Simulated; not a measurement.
# Si2Ni2, PBE: a self-consistent calculation at fixed positions

Program: an electronic-structure code (development build), plane waves with its own PAW datasets. The cell is a known structure type with other elements put in, then strained and with its atoms displaced. It was generated, and needn't be a real material.

## Input

Lengths are in Å, energies in eV and positions fractional. Keys for the starting density, mixing and convergence are left out.

```yaml
crystal:
  lattice:
    - [1.77706, 3.000229, -0.027211]
    - [-1.737689, 2.977499, -0.020506]
    - [-0.009359, -0.038459, 4.747778]
  atoms:
    - { symbol: Si, position: [0.215335, 0.362024, 0.233459] }
    - { symbol: Si, position: [0.679196, 0.642489, 0.788598] }
    - { symbol: Ni, position: [0.070728, 0.971724, 0.042512] }
    - { symbol: Ni, position: [0.981369, 0.05398, 0.453036] }
kpoints:
  mp_grid: { grid: [6, 6, 4], shift: [0.5, 0.5, 0.5] }
magnetization:
  spin_polarized: false
scf:
  occupations: { method: fermi_dirac }
  lower_state_search: "off"
hamiltonian:
  pseudopotentials: { kind: paw }
  xc: pbe
basis:
  ecutwfc: 420
```

## Result

- Free energy: -12949.0866 eV per cell, -3237.2717 eV per atom (its zero depends on the PAW datasets)
- Energy extrapolated to zero smearing: -12949.0527 eV per cell
- Valence electrons: 44
- k-points at the start of the run: 72
- Spin: not polarised

Electrons near each atom are the smooth valence density's integral over a sphere (radii in Å: Si 1.40, Ni 1.38). The spheres may overlap, only waves up to 11 Å⁻¹ are summed, and the values aren't ionic charges.

| Atom | Electrons |
|---|---|
| Si 1 | 4.99 |
| Si 2 | 3.49 |
| Ni 3 | 19.11 |
| Ni 4 | 18.63 |

Long-wave Fourier components of the smooth valence density, as its integral over the cell times exp(-iG·r), in electrons:

| h k l | d, Å | Re | Im |
|---|---|---|---|
| 0 0 1 | 4.747 | 0.96 | -8.96 |
| 1 0 0 | 3.047 | 25.9 | -4.50 |
| 0 1 0 | 3.013 | 24.9 | -2.18 |
| 1 1 0 | 2.988 | 25.0 | -7.16 |
| 1 0 -1 | 2.578 | 1.09 | 0.50 |
| 1 0 1 | 2.551 | -3.12 | -13.6 |
| 0 1 -1 | 2.549 | 1.96 | 12.9 |
| 1 1 -1 | 2.547 | 0.86 | 5.80 |
| 0 1 1 | 2.538 | -0.97 | -0.47 |
| 1 1 1 | 2.511 | -1.19 | -7.02 |
| 0 0 2 | 2.374 | 19.4 | 0.69 |
| 1 0 -2 | 1.883 | 18.6 | -3.59 |
| 1 1 -2 | 1.873 | 16.1 | -4.61 |
| 0 1 -2 | 1.869 | 13.1 | -1.50 |

This state isn't known to be the ground state.
